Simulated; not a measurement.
# LaBOs2Ru2, PBEsol: a self-consistent calculation at fixed positions

Program: an electronic-structure code (development build), plane waves with its own PAW datasets. The cell is a known structure type with other elements put in, at an estimated volume. It was generated, and needn't be a real material.

## Input

Lengths are in Å, energies in eV and positions fractional. Keys for the starting density, mixing and convergence are left out.

```yaml
crystal:
  lattice:
    - [4.201534, 0.0, 0.0]
    - [0.0, 4.201534, 0.0]
    - [0.0, 0.0, 5.649244]
  atoms:
    - { symbol: La, position: [0.0, 0.0, 0.5] }
    - { symbol: B, position: [0.0, 0.0, 0.0] }
    - { symbol: Os, position: [0.5, 0.5, 0.2537] }
    - { symbol: Os, position: [0.5, 0.5, 0.7463] }
    - { symbol: Ru, position: [0.0, 0.5, 0.0] }
    - { symbol: Ru, position: [0.5, 0.0, 0.0] }
kpoints:
  mp_grid: { grid: [4, 4, 3], shift: [0.5, 0.5, 0.5] }
magnetization:
  spin_polarized: false
scf:
  occupations: { method: fermi_dirac }
  lower_state_search: "off"
hamiltonian:
  pseudopotentials: { kind: paw }
  xc: pbesol
basis:
  ecutwfc: 420
```

## Result

- Free energy: -40446.5137 eV per cell, -6741.0856 eV per atom (its zero depends on the PAW datasets)
- Energy extrapolated to zero smearing: -40446.3801 eV per cell
- Valence electrons: 78
- k-points at the start of the run: 6
- Spin: not polarised

Electrons near each atom are the smooth valence density's integral over a sphere (radii in Å: La 1.40, B 1.15, Os 1.40, Ru 1.40). The spheres may overlap, only waves up to 11 Å⁻¹ are summed, and the values aren't ionic charges.

| Atom | Electrons |
|---|---|
| La 1 | 8.24 |
| B 2 | 3.13 |
| Os 3 | 14.96 |
| Os 4 | 14.96 |
| Ru 5 | 15.63 |
| Ru 6 | 15.63 |

Long-wave Fourier components of the smooth valence density, as its integral over the cell times exp(-iG·r), in electrons:

| h k l | d, Å | Re | Im |
|---|---|---|---|
| 0 0 1 | 5.649 | 21.1 | 0.00 |
| 0 1 0 | 4.202 | -15.3 | 0.00 |
| 1 0 0 | 4.202 | -15.3 | 0.00 |
| 0 1 1 | 3.371 | -2.68 | 0.00 |
| 0 1 -1 | 3.371 | -2.68 | 0.00 |
| 1 0 1 | 3.371 | -2.68 | 0.00 |
| 1 0 -1 | 3.371 | -2.68 | 0.00 |
| 1 1 0 | 2.971 | 4.09 | 0.00 |
| 1 -1 0 | 2.971 | 4.09 | 0.00 |
| 0 0 2 | 2.825 | 5.87 | 0.00 |
| 1 1 1 | 2.630 | -19.2 | 0.00 |
| 1 1 -1 | 2.630 | -19.2 | 0.00 |
| 1 -1 1 | 2.630 | -19.2 | 0.00 |
| 1 -1 -1 | 2.630 | -19.2 | 0.00 |

This state isn't known to be the ground state.
